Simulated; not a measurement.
# FeO3La, a composed functional: a self-consistent calculation at fixed positions

Program: an electronic-structure code (development build), plane waves with its own PAW datasets. The cell matches entry 1542144 of the Crystallography Open Database, at 1.036 times its volume per atom.

## Input

Lengths are in Å, energies in eV and positions fractional. Keys for the starting density, mixing and convergence are left out.

```yaml
crystal:
  lattice:
    - [3.936644, 0.0, 0.0]
    - [0.0, 3.936644, 0.0]
    - [0.0, 0.0, 3.936644]
  atoms:
    - { symbol: Fe, position: [0.5, 0.5, 0.5], spin: 4.0 }
    - { symbol: O, position: [0.5, 0.5, 0.0] }
    - { symbol: O, position: [0.0, 0.5, 0.5] }
    - { symbol: O, position: [0.5, 0.0, 0.5] }
    - { symbol: La, position: [0.0, 0.0, 0.0] }
kpoints:
  mp_grid: { grid: [5, 5, 5], shift: [0, 0, 0] }
magnetization:
  spin_polarized: true
scf:
  occupations: { method: fermi_dirac }
hamiltonian:
  pseudopotentials: { kind: paw }
  xc: { preset: r2scan0, exx: 0.328 }
basis:
  ecutwfc: 500
```

## Result

- Free energy: -12458.7047 eV per cell, -2491.7409 eV per atom (its zero depends on the PAW datasets)
- Energy extrapolated to zero smearing: -12458.7047 eV per cell
- Valence electrons: 45
- k-points at the start of the run: 10
- Spin: collinear
- Total spin moment of the cell: about 5.0 μB

Electrons near each atom are the smooth valence density's integral over a sphere (radii in Å: Fe 1.40, O 0.95, La 1.40). The spheres may overlap, only waves up to 11 Å⁻¹ are summed, and the values aren't ionic charges. The spin moments are the program's own, from other spheres that don't overlap.

| Atom | Electrons | Spin moment, μB |
|---|---|---|
| Fe 1 | 16.14 | 4.15 |
| O 2 | 5.80 | 0.20 |
| O 3 | 5.80 | 0.20 |
| O 4 | 5.80 | 0.20 |
| La 5 | 7.94 | -0.01 |

Long-wave Fourier components of the smooth valence density, as the integral over the cell of the density times exp(-iG·r), in electrons:

| h k l | d, Å | Re | Im |
|---|---|---|---|
| 0 0 1 | 3.937 | -12.1 | 0.00 |
| 0 1 0 | 3.937 | -12.1 | 0.00 |
| 1 0 0 | 3.937 | -12.1 | 0.00 |
| 0 1 1 | 2.784 | 9.71 | 0.00 |
| 0 1 -1 | 2.784 | 9.71 | 0.00 |
| 1 0 1 | 2.784 | 9.71 | 0.00 |
| 1 0 -1 | 2.784 | 9.71 | 0.00 |
| 1 1 0 | 2.784 | 9.71 | 0.00 |
| 1 -1 0 | 2.784 | 9.71 | 0.00 |
| 1 1 1 | 2.273 | 3.73 | 0.00 |
| 1 1 -1 | 2.273 | 3.73 | 0.00 |
| 1 -1 1 | 2.273 | 3.73 | 0.00 |
| 1 -1 -1 | 2.273 | 3.73 | 0.00 |
| 0 0 2 | 1.968 | 18.5 | 0.00 |

This state isn't known to be the ground state. A hybrid can settle in a wrong state on a partly filled d or f shell, so these values are doubtful.
